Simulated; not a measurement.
# Cr8Ti4, PBE: a self-consistent calculation at fixed positions

Program: an electronic-structure code (development build), plane waves with its own PAW datasets. The cell matches entry 1525361 of the Crystallography Open Database, at 1.029 times its volume per atom.

## Input

Lengths are in Å, energies in eV and positions fractional. Keys for the starting density, mixing and convergence are left out.

```yaml
crystal:
  lattice:
    - [4.979566, 0.0, 0.0]
    - [-2.489783, 4.312433, 0.0]
    - [0.0, 0.0, 8.082203]
  atoms:
    - { symbol: Cr, position: [0.833, 0.666, 0.25] }
    - { symbol: Cr, position: [0.167, 0.833, 0.75] }
    - { symbol: Cr, position: [0.334, 0.167, 0.25] }
    - { symbol: Cr, position: [0.167, 0.334, 0.75] }
    - { symbol: Cr, position: [0.833, 0.167, 0.25] }
    - { symbol: Cr, position: [0.666, 0.833, 0.75] }
    - { symbol: Cr, position: [0.0, 0.0, 0.0] }
    - { symbol: Cr, position: [0.0, 0.0, 0.5] }
    - { symbol: Ti, position: [0.3333, 0.6667, 0.0625] }
    - { symbol: Ti, position: [0.6666, 0.3333, 0.5625] }
    - { symbol: Ti, position: [0.3333, 0.6667, 0.4375] }
    - { symbol: Ti, position: [0.6667, 0.3334, 0.9375] }
kpoints:
  mp_grid: { grid: [4, 4, 3], shift: [0.0, 0.0, 0.5] }
magnetization:
  spin_polarized: false
scf:
  occupations: { method: fermi_dirac }
  lower_state_search: "off"
hamiltonian:
  pseudopotentials: { kind: paw }
  xc: pbe
basis:
  ecutwfc: 420
```

## Result

- Free energy: -37021.3830 eV per cell, -3085.1152 eV per atom (its zero depends on the PAW datasets)
- Energy extrapolated to zero smearing: -37021.2313 eV per cell
- Valence electrons: 160
- k-points at the start of the run: 17
- Spin: not polarised

Electrons near each atom are the smooth valence density's integral over a sphere (radii in Å: Cr 1.40, Ti 1.40). The spheres may overlap, only waves up to 11 Å⁻¹ are summed, and the values aren't ionic charges.

| Atom | Electrons |
|---|---|
| Cr 1 | 13.74 |
| Cr 2 | 13.74 |
| Cr 3 | 13.74 |
| Cr 4 | 13.74 |
| Cr 5 | 13.74 |
| Cr 6 | 13.74 |
| Cr 7 | 13.75 |
| Cr 8 | 13.75 |
| Ti 9 | 10.82 |
| Ti 10 | 10.82 |
| Ti 11 | 10.82 |
| Ti 12 | 10.82 |

Long-wave Fourier components of the smooth valence density, as its integral over the cell times exp(-iG·r), in electrons:

| h k l | d, Å | Re | Im |
|---|---|---|---|
| 0 1 0 | 4.312 | 15.6 | 0.00 |
| 1 0 0 | 4.312 | 15.6 | 0.00 |
| 1 -1 0 | 4.312 | 15.6 | -0.01 |
| 0 0 2 | 4.041 | -19.1 | 0.00 |
| 0 1 1 | 3.805 | -7.35 | 0.00 |
| 0 1 -1 | 3.805 | 7.34 | 0.00 |
| 1 0 1 | 3.805 | 7.35 | 0.00 |
| 1 0 -1 | 3.805 | -7.34 | 0.00 |
| 1 -1 1 | 3.805 | -7.35 | 0.00 |
| 1 -1 -1 | 3.805 | 7.35 | 0.00 |
| 0 1 2 | 2.949 | -0.72 | 0.00 |
| 0 1 -2 | 2.949 | -0.71 | 0.00 |
| 1 0 2 | 2.949 | -0.72 | 0.00 |
| 1 0 -2 | 2.949 | -0.71 | 0.00 |

This state isn't known to be the ground state.
